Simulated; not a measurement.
# Si4Cu4Tb3, PBE: a self-consistent calculation at fixed positions

Program: an electronic-structure code (development build), plane waves with its own PAW datasets. The cell is strained, with displaced atoms. It was generated, and needn't be a real material.

## Input

Lengths are in Å, energies in eV and positions fractional. Keys for the starting density, mixing and convergence are left out.

```yaml
crystal:
  lattice:
    - [-0.064895, 0.063606, 4.098725]
    - [0.020463, -6.550205, -0.100696]
    - [6.762223, 3.221845, -2.106727]
  atoms:
    - { symbol: Si, position: [0.210366, 0.706421, 0.434438] }
    - { symbol: Si, position: [0.794032, 0.287474, 0.575731] }
    - { symbol: Cu, position: [0.314966, 0.148315, 0.651096] }
    - { symbol: Cu, position: [0.665857, 0.847073, 0.338945] }
    - { symbol: Cu, position: [0.318017, 0.5207, 0.673723] }
    - { symbol: Cu, position: [0.656334, 0.471229, 0.339776] }
    - { symbol: Si, position: [0.483266, 0.842115, 0.992942] }
    - { symbol: Si, position: [0.470563, 0.16116, 0.998682] }
    - { symbol: Tb, position: [0.123946, 0.125939, 0.249481] }
    - { symbol: Tb, position: [0.873536, 0.875529, 0.758068] }
    - { symbol: Tb, position: [0.000207, 0.504637, 0.99418] }
kpoints:
  mp_grid: { grid: [5, 3, 3], shift: [0.0, 0.5, 0.5] }
magnetization:
  spin_polarized: false
scf:
  occupations: { method: fermi_dirac }
  lower_state_search: "off"
hamiltonian:
  pseudopotentials: { kind: paw }
  xc: pbe
basis:
  ecutwfc: 420
```

## Result

- Free energy: -58864.9667 eV per cell, -5351.3606 eV per atom (its zero depends on the PAW datasets)
- Energy extrapolated to zero smearing: -58863.7694 eV per cell
- Valence electrons: 149
- k-points at the start of the run: 23
- Spin: not polarised

Electrons near each atom are the smooth valence density's integral over a sphere (radii in Å: Si 1.40, Cu 1.40, Tb 1.40). The spheres may overlap, only waves up to 11 Å⁻¹ are summed, and the values aren't ionic charges.

| Atom | Electrons |
|---|---|
| Si 1 | 3.47 |
| Si 2 | 3.56 |
| Cu 3 | 18.79 |
| Cu 4 | 18.69 |
| Cu 5 | 18.87 |
| Cu 6 | 18.80 |
| Si 7 | 3.91 |
| Si 8 | 3.84 |
| Tb 9 | 17.03 |
| Tb 10 | 17.08 |
| Tb 11 | 16.91 |

Long-wave Fourier components of the smooth valence density, as its integral over the cell times exp(-iG·r), in electrons:

| h k l | d, Å | Re | Im |
|---|---|---|---|
| 0 0 1 | 6.737 | -19.3 | 1.09 |
| 0 1 0 | 5.902 | -5.65 | -0.27 |
| 0 1 -1 | 5.876 | -3.47 | 3.44 |
| 1 0 -1 | 3.954 | -1.39 | -2.90 |
| 1 0 0 | 3.885 | 0.43 | -2.59 |
| 0 1 1 | 3.714 | -5.35 | 0.75 |
| 0 1 -2 | 3.694 | 1.08 | 1.11 |
| 1 -1 0 | 3.521 | 33.1 | 1.05 |
| 1 1 -1 | 3.425 | 32.3 | 3.50 |
| 0 0 2 | 3.369 | -34.8 | 2.76 |
| 0 2 -1 | 3.274 | -1.91 | -2.60 |
| 1 -1 -1 | 3.160 | -21.0 | 1.41 |
| 1 1 -2 | 3.083 | -23.1 | -4.04 |
| 1 -1 1 | 3.083 | -25.2 | -0.45 |

This state isn't known to be the ground state.
